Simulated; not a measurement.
# TeW2O2, PBE0: a self-consistent calculation at fixed positions

Program: an electronic-structure code (development build), plane waves with its own PAW datasets. The cell is a known structure type with other elements put in, at an estimated volume. It was generated, and needn't be a real material.

## Input

Lengths are in Å, energies in eV and positions fractional. Keys for the starting density, mixing and convergence are left out.

```yaml
crystal:
  lattice:
    - [0.0, 3.610807, 0.0]
    - [3.610807, 0.0, 0.0]
    - [1.805403, 1.805403, -5.723357]
  atoms:
    - { symbol: Te, position: [0.0, 0.0, 0.0] }
    - { symbol: W, position: [0.344, 0.344, 0.312] }
    - { symbol: W, position: [0.656, 0.656, 0.688] }
    - { symbol: O, position: [0.25, 0.75, 0.5] }
    - { symbol: O, position: [0.75, 0.25, 0.5] }
kpoints:
  mp_grid: { grid: [4, 4, 2], shift: [0, 0, 0] }
magnetization:
  spin_polarized: false
scf:
  occupations: { method: fermi_dirac }
hamiltonian:
  pseudopotentials: { kind: paw }
  xc: pbe0
basis:
  ecutwfc: 420
```

## Result

The hybrid ran on the mesh above. Its free energy and density were then corrected to a 5×5×3 mesh, by adding the change that a PBE run showed between the two meshes.

- Free energy: -28879.5666 eV per cell, -5775.9133 eV per atom (its zero depends on the PAW datasets)
- Valence electrons: 56
- k-points at the start of the run: 14
- Spin: not polarised

Electrons near each atom are the smooth valence density's integral over a sphere (radii in Å: Te 1.40, W 1.40, O 0.95). The spheres may overlap, only waves up to 11 Å⁻¹ are summed, and the values aren't ionic charges.

| Atom | Electrons |
|---|---|
| Te 1 | 14.14 |
| W 2 | 12.41 |
| W 3 | 12.41 |
| O 4 | 5.83 |
| O 5 | 5.83 |

Long-wave Fourier components of the smooth valence density, as its integral over the cell times exp(-iG·r), in electrons:

| h k l | d, Å | Re | Im |
|---|---|---|---|
| 0 0 1 | 5.723 | -6.13 | 0.00 |
| 0 1 0 | 3.443 | 1.14 | 0.00 |
| 0 1 1 | 3.443 | 1.14 | 0.00 |
| 1 0 0 | 3.443 | 1.14 | 0.00 |
| 1 0 1 | 3.443 | 1.14 | 0.00 |
| 0 0 2 | 2.862 | 7.81 | 0.00 |
| 0 1 2 | 2.623 | 20.2 | 0.00 |
| 0 1 -1 | 2.623 | 20.2 | 0.00 |
| 1 0 2 | 2.623 | 20.2 | 0.00 |
| 1 0 -1 | 2.623 | 20.2 | 0.00 |
| 1 1 1 | 2.553 | 12.1 | 0.00 |
| 1 -1 0 | 2.553 | 12.1 | 0.00 |
| 1 1 0 | 2.332 | 10.6 | 0.00 |
| 1 1 2 | 2.332 | 10.6 | 0.00 |

This state isn't known to be the ground state.
